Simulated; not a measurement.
# Pd3Ag3Y3, PBE: a self-consistent calculation at fixed positions

Program: an electronic-structure code (development build), plane waves with its own PAW datasets. The cell is a known structure type with other elements put in, then strained and with its atoms displaced. It was generated, and needn't be a real material.

## Input

Lengths are in Å, energies in eV and positions fractional. Keys for the starting density, mixing and convergence are left out.

```yaml
crystal:
  lattice:
    - [7.470344, -0.075302, 0.144923]
    - [-3.800386, 6.569039, -0.148825]
    - [0.070021, -0.042604, 3.664032]
  atoms:
    - { symbol: Pd, position: [0.978154, 0.992225, 0.497084] }
    - { symbol: Pd, position: [0.343881, 0.671729, 0.982158] }
    - { symbol: Pd, position: [0.682845, 0.343977, 0.989349] }
    - { symbol: Ag, position: [0.236123, 0.981515, 0.052658] }
    - { symbol: Ag, position: [0.718696, 0.750765, 0.02624] }
    - { symbol: Ag, position: [0.011246, 0.239711, 0.048234] }
    - { symbol: "Y", position: [0.593047, 0.039135, 0.477049] }
    - { symbol: "Y", position: [0.392414, 0.408726, 0.506054] }
    - { symbol: "Y", position: [0.011742, 0.595869, 0.447629] }
kpoints:
  mp_grid: { grid: [3, 3, 5], shift: [0.5, 0.0, 0.5] }
magnetization:
  spin_polarized: false
scf:
  occupations: { method: fermi_dirac }
  lower_state_search: "off"
hamiltonian:
  pseudopotentials: { kind: paw }
  xc: pbe
basis:
  ecutwfc: 420
```

## Result

- Free energy: -55240.5099 eV per cell, -6137.8344 eV per atom (its zero depends on the PAW datasets)
- Energy extrapolated to zero smearing: -55240.4102 eV per cell
- Valence electrons: 144
- k-points at the start of the run: 23
- Spin: not polarised

Electrons near each atom are the smooth valence density's integral over a sphere (radii in Å: Pd 1.40, Ag 1.40, Y 1.40). The spheres may overlap, only waves up to 11 Å⁻¹ are summed, and the values aren't ionic charges.

| Atom | Electrons |
|---|---|
| Pd 1 | 17.55 |
| Pd 2 | 17.47 |
| Pd 3 | 17.42 |
| Ag 4 | 18.22 |
| Ag 5 | 18.25 |
| Ag 6 | 18.28 |
| Y 7 | 8.93 |
| Y 8 | 8.89 |
| Y 9 | 8.92 |

Long-wave Fourier components of the smooth valence density, as its integral over the cell times exp(-iG·r), in electrons:

| h k l | d, Å | Re | Im |
|---|---|---|---|
| 1 -1 0 | 6.536 | 11.3 | 4.70 |
| 0 1 0 | 6.529 | 11.6 | 1.67 |
| 1 0 0 | 6.427 | 10.2 | 0.73 |
| 1 -2 0 | 3.792 | 17.8 | -15.3 |
| 2 -1 0 | 3.733 | 16.3 | 13.9 |
| 1 1 0 | 3.729 | 21.2 | -17.4 |
| 0 0 1 | 3.661 | 35.8 | -11.9 |
| 2 -2 0 | 3.268 | -1.14 | 15.3 |
| 0 2 0 | 3.265 | -3.38 | 1.01 |
| 1 -1 1 | 3.257 | -7.30 | 0.88 |
| 0 1 -1 | 3.225 | -7.06 | 8.65 |
| 2 0 0 | 3.214 | -4.17 | -4.29 |
| 1 0 1 | 3.211 | -10.7 | -6.90 |
| 0 1 1 | 3.163 | -8.65 | -2.06 |

This state isn't known to be the ground state.
